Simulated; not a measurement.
# Rb3Cl6Sc, PBE: a self-consistent calculation at fixed positions

Program: an electronic-structure code (development build), plane waves with its own PAW datasets. The cell is strained, with displaced atoms. It was generated, and needn't be a real material.

## Input

Lengths are in Å, energies in eV and positions fractional. Keys for the starting density, mixing and convergence are left out.

```yaml
crystal:
  lattice:
    - [0.003867, 5.206332, 5.296173]
    - [5.338937, -0.044597, 5.344637]
    - [5.320501, 5.236358, -0.02616]
  atoms:
    - { symbol: Rb, position: [0.247114, 0.239446, 0.27579] }
    - { symbol: Rb, position: [0.745437, 0.764809, 0.760485] }
    - { symbol: Rb, position: [0.479022, 0.471763, 0.516336] }
    - { symbol: Cl, position: [0.197109, 0.806992, 0.752696] }
    - { symbol: Cl, position: [0.773214, 0.213469, 0.793534] }
    - { symbol: Cl, position: [0.780036, 0.21467, 0.178894] }
    - { symbol: Cl, position: [0.215281, 0.738515, 0.260515] }
    - { symbol: Cl, position: [0.79807, 0.813945, 0.219881] }
    - { symbol: Cl, position: [0.266099, 0.23387, 0.779289] }
    - { symbol: Sc, position: [0.007864, 0.045629, 0.950288] }
kpoints:
  mp_grid: { grid: [3, 3, 3], shift: [0.0, 0.0, 0.0] }
magnetization:
  spin_polarized: false
scf:
  occupations: { method: fermi_dirac, width: 0.0205 }
  lower_state_search: "off"
hamiltonian:
  pseudopotentials: { kind: paw }
  xc: pbe
basis:
  ecutwfc: 420
```

## Result

- Free energy: -18431.3885 eV per cell, -1843.1389 eV per atom (its zero depends on the PAW datasets)
- Energy extrapolated to zero smearing: -18431.3885 eV per cell
- Valence electrons: 80
- k-points at the start of the run: 14
- Spin: not polarised

Electrons near each atom are the smooth valence density's integral over a sphere (radii in Å: Rb 1.40, Cl 1.28, Sc 1.40). The spheres may overlap, only waves up to 11 Å⁻¹ are summed, and the values aren't ionic charges.

| Atom | Electrons |
|---|---|
| Rb 1 | 7.42 |
| Rb 2 | 7.42 |
| Rb 3 | 7.65 |
| Cl 4 | 6.30 |
| Cl 5 | 6.43 |
| Cl 6 | 6.39 |
| Cl 7 | 6.26 |
| Cl 8 | 6.29 |
| Cl 9 | 6.36 |
| Sc 10 | 10.40 |

Long-wave Fourier components of the smooth valence density, as its integral over the cell times exp(-iG·r), in electrons:

| h k l | d, Å | Re | Im |
|---|---|---|---|
| 0 1 0 | 6.164 | 10.3 | -4.19 |
| 0 0 1 | 6.136 | 7.14 | 3.83 |
| 1 1 1 | 6.095 | 9.20 | -1.62 |
| 1 0 0 | 6.089 | 8.49 | -1.39 |
| 1 1 0 | 5.333 | 14.0 | 4.92 |
| 0 1 1 | 5.328 | 15.4 | -0.94 |
| 1 0 1 | 5.243 | 13.2 | 6.14 |
| 1 2 1 | 3.777 | 16.3 | 2.94 |
| 0 1 -1 | 3.765 | 13.6 | -5.88 |
| 1 0 -1 | 3.761 | 14.9 | 4.92 |
| 1 -1 0 | 3.742 | 15.5 | 1.37 |
| 1 1 2 | 3.732 | 15.3 | -4.78 |
| 2 1 1 | 3.713 | 15.5 | 7.16 |
| 1 2 0 | 3.228 | -1.69 | -4.17 |

This state isn't known to be the ground state.
